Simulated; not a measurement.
# O4F4H4Cu4, r2SCAN: a self-consistent calculation at fixed positions

Program: an electronic-structure code (development build), plane waves with its own PAW datasets. The cell is a known structure type with other elements put in, at an estimated volume. It was generated, and needn't be a real material.

## Input

Lengths are in Å, energies in eV and positions fractional. Keys for the starting density, mixing and convergence are left out.

```yaml
crystal:
  lattice:
    - [4.53554264, 0.0, 0.0]
    - [0.0, 5.41011721, 0.0]
    - [0.0, 0.0, 6.26641376]
  atoms:
    - { symbol: O, position: [0.5348, 0.0965, 0.1222] }
    - { symbol: O, position: [0.9652, 0.9035, 0.6222] }
    - { symbol: O, position: [0.0348, 0.4035, 0.8778] }
    - { symbol: O, position: [0.4652, 0.5965, 0.3778] }
    - { symbol: F, position: [0.4099, 0.1076, 0.6233] }
    - { symbol: F, position: [0.0901, 0.8924, 0.1233] }
    - { symbol: F, position: [0.9099, 0.3924, 0.3767] }
    - { symbol: F, position: [0.5901, 0.6076, 0.8767] }
    - { symbol: H, position: [0.3565, 0.0076, 0.1305] }
    - { symbol: H, position: [0.1435, 0.9924, 0.6305] }
    - { symbol: H, position: [0.8565, 0.4924, 0.8695] }
    - { symbol: H, position: [0.6435, 0.5076, 0.3695] }
    - { symbol: Cu, position: [0.2459, 0.5066, 0.6159] }
    - { symbol: Cu, position: [0.2541, 0.4934, 0.1159] }
    - { symbol: Cu, position: [0.7459, 0.9934, 0.3841] }
    - { symbol: Cu, position: [0.7541, 0.0066, 0.8841] }
kpoints:
  mp_grid: { grid: [4, 4, 3], shift: [0.5, 0.5, 0.0] }
magnetization:
  spin_polarized: false
scf:
  occupations: { method: fermi_dirac }
  lower_state_search: "off"
hamiltonian:
  pseudopotentials: { kind: paw }
  xc: r2scan
basis:
  ecutwfc: 500
```

## Result

- Free energy: -32097.2785 eV per cell, -2006.0799 eV per atom (its zero depends on the PAW datasets)
- Energy extrapolated to zero smearing: -32097.1229 eV per cell
- Valence electrons: 132
- k-points at the start of the run: 8
- Spin: not polarised

Electrons near each atom are the smooth valence density's integral over a sphere (radii in Å: O 0.95, F 0.96, H 0.66, Cu 1.40). The spheres may overlap, only waves up to 11 Å⁻¹ are summed, and the values aren't ionic charges.

| Atom | Electrons |
|---|---|
| O 1 | 5.89 |
| O 2 | 5.89 |
| O 3 | 5.89 |
| O 4 | 5.89 |
| F 5 | 6.72 |
| F 6 | 6.72 |
| F 7 | 6.72 |
| F 8 | 6.72 |
| H 9 | 1.20 |
| H 10 | 1.20 |
| H 11 | 1.20 |
| H 12 | 1.20 |
| Cu 13 | 18.57 |
| Cu 14 | 18.57 |
| Cu 15 | 18.57 |
| Cu 16 | 18.57 |

Long-wave Fourier components of the smooth valence density, as its integral over the cell times exp(-iG·r), in electrons:

| h k l | d, Å | Re | Im |
|---|---|---|---|
| 0 1 1 | 4.095 | 0.00 | 0.46 |
| 0 1 -1 | 4.095 | 0.00 | 0.46 |
| 1 0 1 | 3.674 | 0.00 | 1.57 |
| 1 0 -1 | 3.674 | 0.00 | -1.57 |
| 1 1 0 | 3.476 | 0.00 | 53.0 |
| 1 -1 0 | 3.476 | 0.00 | 53.0 |
| 0 0 2 | 3.133 | 7.71 | 0.00 |
| 1 1 1 | 3.039 | 0.20 | -5.10 |
| 1 1 -1 | 3.039 | 0.20 | 5.10 |
| 1 -1 1 | 3.039 | 0.20 | 5.10 |
| 1 -1 -1 | 3.039 | 0.20 | -5.10 |
| 0 1 2 | 2.711 | 0.00 | 23.0 |
| 0 1 -2 | 2.711 | 0.00 | -23.0 |
| 0 2 0 | 2.705 | 67.0 | 0.00 |

This state isn't known to be the ground state.
